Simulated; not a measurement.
# MnRh, r2SCAN: a self-consistent calculation at fixed positions

Program: an electronic-structure code (development build), plane waves with its own PAW datasets. The cell is a known structure type with other elements put in, at an estimated volume. It was generated, and needn't be a real material.

## Input

Lengths are in Å, energies in eV and positions fractional. Keys for the starting density, mixing and convergence are left out.

```yaml
crystal:
  lattice:
    - [0.0, 2.395867, 2.395867]
    - [2.395867, 0.0, 2.395867]
    - [2.395867, 2.395867, 0.0]
  atoms:
    - { symbol: Mn, position: [0.0, 0.0, 0.0] }
    - { symbol: Rh, position: [0.5, 0.5, 0.5] }
kpoints:
  mp_grid: { grid: [6, 6, 6], shift: [0.0, 0.0, 0.0] }
magnetization:
  spin_polarized: false
scf:
  occupations: { method: fermi_dirac, width: 0.0585 }
  lower_state_search: "off"
hamiltonian:
  pseudopotentials: { kind: paw }
  xc: r2scan
basis:
  ecutwfc: 500
```

## Result

- Free energy: -10316.8267 eV per cell, -5158.4133 eV per atom (its zero depends on the PAW datasets)
- Energy extrapolated to zero smearing: -10316.7866 eV per cell
- Valence electrons: 32
- k-points at the start of the run: 16
- Spin: not polarised

Electrons near each atom are the smooth valence density's integral over a sphere (radii in Å: Mn 1.40, Rh 1.40). The spheres may overlap, only waves up to 11 Å⁻¹ are summed, and the values aren't ionic charges.

| Atom | Electrons |
|---|---|
| Mn 1 | 15.00 |
| Rh 2 | 16.58 |

Long-wave Fourier components of the smooth valence density, as its integral over the cell times exp(-iG·r), in electrons:

| h k l | d, Å | Re | Im |
|---|---|---|---|
| 1 1 1 | 2.767 | -0.09 | 0.00 |
| 0 0 1 | 2.767 | -0.09 | 0.00 |
| 0 1 0 | 2.767 | -0.09 | 0.00 |
| 1 0 0 | 2.767 | -0.09 | 0.00 |
| 0 1 1 | 2.396 | 17.3 | 0.00 |
| 1 0 1 | 2.396 | 17.3 | 0.00 |
| 1 1 0 | 2.396 | 17.3 | 0.00 |
| 0 1 -1 | 1.694 | 11.1 | 0.00 |
| 1 0 -1 | 1.694 | 11.1 | 0.00 |
| 1 1 2 | 1.694 | 11.1 | 0.00 |
| 1 2 1 | 1.694 | 11.1 | 0.00 |
| 1 -1 0 | 1.694 | 11.1 | 0.00 |
| 2 1 1 | 1.694 | 11.1 | 0.00 |
| 0 1 2 | 1.445 | 1.49 | 0.00 |

This state isn't known to be the ground state.
